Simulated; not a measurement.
# NSiGe, r2SCAN: a self-consistent calculation at fixed positions

Program: an electronic-structure code (development build), plane waves with its own PAW datasets. The cell is a known structure type with other elements put in, then strained and with its atoms displaced. It was generated, and needn't be a real material.

## Input

Lengths are in Å, energies in eV and positions fractional. Keys for the starting density, mixing and convergence are left out.

```yaml
crystal:
  lattice:
    - [-0.047117, 2.35145, 2.360844]
    - [2.471854, -0.065925, 2.379652]
    - [2.485986, 2.38439, -0.080057]
  atoms:
    - { symbol: "N", position: [0.253382, 0.236114, 0.259885] }
    - { symbol: Si, position: [0.00545, 0.981153, 0.00448] }
    - { symbol: Ge, position: [0.738577, 0.750459, 0.743921] }
kpoints:
  mp_grid: { grid: [6, 6, 6], shift: [0.5, 0.0, 0.0] }
magnetization:
  spin_polarized: false
scf:
  occupations: { method: fermi_dirac, width: 0.0138 }
  lower_state_search: "off"
hamiltonian:
  pseudopotentials: { kind: paw }
  xc: r2scan
basis:
  ecutwfc: 500
```

## Result

- Free energy: -5318.9595 eV per cell, -1772.9865 eV per atom (its zero depends on the PAW datasets)
- Energy extrapolated to zero smearing: -5318.9591 eV per cell
- Valence electrons: 23
- k-points at the start of the run: 108
- Spin: not polarised

Electrons near each atom are the smooth valence density's integral over a sphere (radii in Å: N 1.02, Si 1.40, Ge 1.40). The spheres may overlap, only waves up to 11 Å⁻¹ are summed, and the values aren't ionic charges.

| Atom | Electrons |
|---|---|
| N 1 | 4.83 |
| Si 2 | 5.11 |
| Ge 3 | 14.27 |

Long-wave Fourier components of the smooth valence density, as its integral over the cell times exp(-iG·r), in electrons:

| h k l | d, Å | Re | Im |
|---|---|---|---|
| 0 0 1 | 2.863 | 0.47 | 6.27 |
| 0 1 0 | 2.842 | 1.31 | 6.42 |
| 1 0 0 | 2.809 | 0.23 | 6.16 |
| 1 1 1 | 2.738 | 1.86 | -6.04 |
| 0 1 1 | 2.502 | -10.9 | -0.29 |
| 1 1 0 | 2.408 | -10.7 | -0.71 |
| 1 0 1 | 2.399 | -10.7 | -0.73 |
| 1 0 -1 | 1.757 | 7.92 | 0.28 |
| 1 -1 0 | 1.744 | 7.86 | 0.33 |
| 0 1 -1 | 1.736 | 7.86 | -0.05 |
| 1 1 2 | 1.719 | 7.63 | 0.84 |
| 1 2 1 | 1.713 | 7.66 | 0.78 |
| 2 1 1 | 1.666 | 7.27 | 1.07 |
| 0 1 2 | 1.508 | 0.12 | -4.50 |

This state isn't known to be the ground state.
